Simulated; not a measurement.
# Ni2Se2Ag, PBE: a self-consistent calculation at fixed positions

Program: an electronic-structure code (development build), plane waves with its own PAW datasets. The cell is a known structure type with other elements put in, then strained and with its atoms displaced. It was generated, and needn't be a real material.

## Input

Lengths are in Å, energies in eV and positions fractional. Keys for the starting density, mixing and convergence are left out.

```yaml
crystal:
  lattice:
    - [-0.115159, 3.958448, -0.040881]
    - [3.912397, -0.115159, -0.059666]
    - [1.999085, 1.990479, -6.502094]
  atoms:
    - { symbol: Ni, position: [0.703899, 0.261649, 0.463564] }
    - { symbol: Ni, position: [0.310279, 0.784381, 0.463021] }
    - { symbol: Se, position: [0.395723, 0.355496, 0.238775] }
    - { symbol: Se, position: [0.666822, 0.618957, 0.755898] }
    - { symbol: Ag, position: [0.005512, 0.999426, 0.95485] }
kpoints:
  mp_grid: { grid: [5, 5, 3], shift: [0.0, 0.5, 0.5] }
magnetization:
  spin_polarized: false
scf:
  occupations: { method: fermi_dirac, width: 0.0435 }
  lower_state_search: "off"
hamiltonian:
  pseudopotentials: { kind: paw }
  xc: pbe
basis:
  ecutwfc: 420
```

## Result

- Free energy: -30207.2007 eV per cell, -6041.4401 eV per atom (its zero depends on the PAW datasets)
- Energy extrapolated to zero smearing: -30207.1830 eV per cell
- Valence electrons: 87
- k-points at the start of the run: 38
- Spin: not polarised

Electrons near each atom are the smooth valence density's integral over a sphere (radii in Å: Ni 1.38, Se 1.40, Ag 1.40). The spheres may overlap, only waves up to 11 Å⁻¹ are summed, and the values aren't ionic charges.

| Atom | Electrons |
|---|---|
| Ni 1 | 17.52 |
| Ni 2 | 17.51 |
| Se 3 | 15.10 |
| Se 4 | 14.83 |
| Ag 5 | 17.81 |

Long-wave Fourier components of the smooth valence density, as its integral over the cell times exp(-iG·r), in electrons:

| h k l | d, Å | Re | Im |
|---|---|---|---|
| 0 0 1 | 6.448 | -14.6 | -2.81 |
| 1 0 1 | 3.803 | 4.61 | 8.86 |
| 0 1 1 | 3.772 | -7.09 | 2.07 |
| 1 0 0 | 3.756 | -11.2 | 3.12 |
| 0 1 0 | 3.706 | 0.05 | -1.55 |
| 0 0 2 | 3.224 | 13.7 | 19.0 |
| 1 0 2 | 2.943 | 14.8 | 0.76 |
| 0 1 2 | 2.938 | 24.8 | 8.76 |
| 1 0 -1 | 2.878 | 34.9 | -9.43 |
| 1 -1 0 | 2.864 | 6.90 | -8.79 |
| 0 1 -1 | 2.846 | 24.4 | -1.71 |
| 1 1 1 | 2.700 | 7.45 | -0.03 |
| 1 -1 -1 | 2.624 | 35.6 | -6.90 |
| 1 -1 1 | 2.611 | 35.5 | 10.4 |

This state isn't known to be the ground state.
